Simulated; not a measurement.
# Ge4Ce2Ni2, PBE: a self-consistent calculation at fixed positions

Program: an electronic-structure code (development build), plane waves with its own PAW datasets. The cell matches entry 1528026 of the Crystallography Open Database, at 0.981 times its volume per atom.

## Input

Lengths are in Å, energies in eV and positions fractional. Keys for the starting density, mixing and convergence are left out.

```yaml
crystal:
  lattice:
    - [4.212584, 0.0, 0.0]
    - [2.106292, -8.324702, 0.0]
    - [0.0, 0.0, -4.174127]
  atoms:
    - { symbol: Ge, position: [0.4572, 0.0856, 0.75] }
    - { symbol: Ge, position: [0.5428, 0.9144, 0.25] }
    - { symbol: Ce, position: [0.1087, 0.7826, 0.75] }
    - { symbol: Ce, position: [0.8913, 0.2174, 0.25] }
    - { symbol: Ge, position: [0.7483, 0.5034, 0.75] }
    - { symbol: Ge, position: [0.2517, 0.4966, 0.25] }
    - { symbol: Ni, position: [0.3179, 0.3642, 0.75] }
    - { symbol: Ni, position: [0.6821, 0.6358, 0.25] }
kpoints:
  mp_grid: { grid: [5, 2, 4], shift: [0.0, 0.0, 0.0] }
magnetization:
  spin_polarized: false
scf:
  occupations: { method: fermi_dirac }
  lower_state_search: "off"
hamiltonian:
  pseudopotentials: { kind: paw }
  xc: pbe
basis:
  ecutwfc: 420
```

## Result

- Free energy: -42016.5434 eV per cell, -5252.0679 eV per atom (its zero depends on the PAW datasets)
- Energy extrapolated to zero smearing: -42016.3517 eV per cell
- Valence electrons: 116
- k-points at the start of the run: 18
- Spin: not polarised

Electrons near each atom are the smooth valence density's integral over a sphere (radii in Å: Ge 1.40, Ce 1.40, Ni 1.38). The spheres may overlap, only waves up to 11 Å⁻¹ are summed, and the values aren't ionic charges.

| Atom | Electrons |
|---|---|
| Ge 1 | 13.22 |
| Ge 2 | 13.22 |
| Ce 3 | 9.36 |
| Ce 4 | 9.36 |
| Ge 5 | 13.31 |
| Ge 6 | 13.31 |
| Ni 7 | 18.11 |
| Ni 8 | 18.11 |

Long-wave Fourier components of the smooth valence density, as its integral over the cell times exp(-iG·r), in electrons:

| h k l | d, Å | Re | Im |
|---|---|---|---|
| 0 1 0 | 8.325 | -22.2 | 0.00 |
| 0 2 0 | 4.162 | 16.2 | 0.00 |
| 1 0 0 | 4.084 | -23.9 | 0.00 |
| 1 1 0 | 4.084 | -23.9 | 0.00 |
| 0 1 1 | 3.731 | 21.0 | 0.00 |
| 0 1 -1 | 3.731 | -21.0 | 0.00 |
| 1 2 0 | 3.355 | 8.98 | 0.00 |
| 1 -1 0 | 3.355 | 8.98 | 0.00 |
| 0 2 1 | 2.947 | -12.5 | 0.00 |
| 0 2 -1 | 2.947 | 12.5 | 0.00 |
| 1 0 1 | 2.919 | 15.9 | 0.00 |
| 1 0 -1 | 2.919 | -15.9 | 0.00 |
| 1 1 1 | 2.919 | -15.9 | 0.00 |
| 1 1 -1 | 2.919 | 15.9 | 0.00 |

This state isn't known to be the ground state.
